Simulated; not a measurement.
# Sc3Cu3Sn3, a composed functional: a self-consistent calculation at fixed positions

Program: an electronic-structure code (development build), plane waves with its own PAW datasets. The cell is a known structure type with other elements put in, then strained and with its atoms displaced. It was generated, and needn't be a real material.

## Input

Lengths are in Å, energies in eV and positions fractional. Keys for the starting density, mixing and convergence are left out.

```yaml
crystal:
  lattice:
    - [3.315809, 5.653934, -0.043816]
    - [-3.359122, 5.678941, -0.031129]
    - [-0.007773, -0.02651, 4.174552]
  atoms:
    - { symbol: Sc, position: [0.554431, 0.449739, 0.486409] }
    - { symbol: Sc, position: [0.433781, 0.995495, 0.492688] }
    - { symbol: Sc, position: [0.003553, 0.571545, 0.49743] }
    - { symbol: Cu, position: [0.271408, 0.750295, 0.016678] }
    - { symbol: Cu, position: [0.749356, 0.020963, 0.993239] }
    - { symbol: Cu, position: [0.000517, 0.234315, 0.008829] }
    - { symbol: Sn, position: [0.653467, 0.688777, 0.018591] }
    - { symbol: Sn, position: [0.339167, 0.309767, 0.013006] }
    - { symbol: Sn, position: [0.987222, 0.001278, 0.490775] }
kpoints:
  mp_grid: { grid: [3, 3, 4], shift: [0.5, 0.0, 0.5] }
magnetization:
  spin_polarized: false
scf:
  occupations: { method: gaussian, width: 0.0559 }
  lower_state_search: "off"
hamiltonian:
  pseudopotentials: { kind: paw }
  xc: { exchange: r2scan, correlation: pbe }
basis:
  ecutwfc: 500
```

## Result

- Free energy: -44431.7840 eV per cell, -4936.8649 eV per atom (its zero depends on the PAW datasets)
- Energy extrapolated to zero smearing: -44431.7838 eV per cell
- Valence electrons: 132
- k-points at the start of the run: 18
- Spin: not polarised

Electrons near each atom are the smooth valence density's integral over a sphere (radii in Å: Sc 1.40, Cu 1.40, Sn 1.40). The spheres may overlap, only waves up to 11 Å⁻¹ are summed, and the values aren't ionic charges.

| Atom | Electrons |
|---|---|
| Sc 1 | 9.54 |
| Sc 2 | 9.68 |
| Sc 3 | 9.53 |
| Cu 4 | 18.80 |
| Cu 5 | 18.89 |
| Cu 6 | 18.74 |
| Sn 7 | 12.77 |
| Sn 8 | 12.75 |
| Sn 9 | 12.62 |

Long-wave Fourier components of the smooth valence density, as the integral over the cell of the density times exp(-iG·r), in electrons:

| h k l | d, Å | Re | Im |
|---|---|---|---|
| 0 1 0 | 5.770 | 14.4 | -0.96 |
| 1 0 0 | 5.732 | 5.99 | -0.09 |
| 1 1 0 | 5.666 | 12.3 | -1.99 |
| 0 0 1 | 4.174 | 35.6 | -5.79 |
| 1 0 -1 | 3.390 | 2.12 | -0.76 |
| 0 1 -1 | 3.387 | 5.87 | -4.14 |
| 1 1 -1 | 3.382 | 6.88 | -1.73 |
| 0 1 1 | 3.377 | 7.91 | -2.01 |
| 1 0 1 | 3.359 | -1.64 | 0.41 |
| 1 1 1 | 3.340 | 2.79 | -4.31 |
| 1 -1 0 | 3.337 | 3.70 | 23.9 |
| 1 2 0 | 3.298 | 8.76 | 17.5 |
| 2 1 0 | 3.277 | 0.83 | -14.9 |
| 0 2 0 | 2.885 | -3.50 | -7.56 |

This state isn't known to be the ground state.
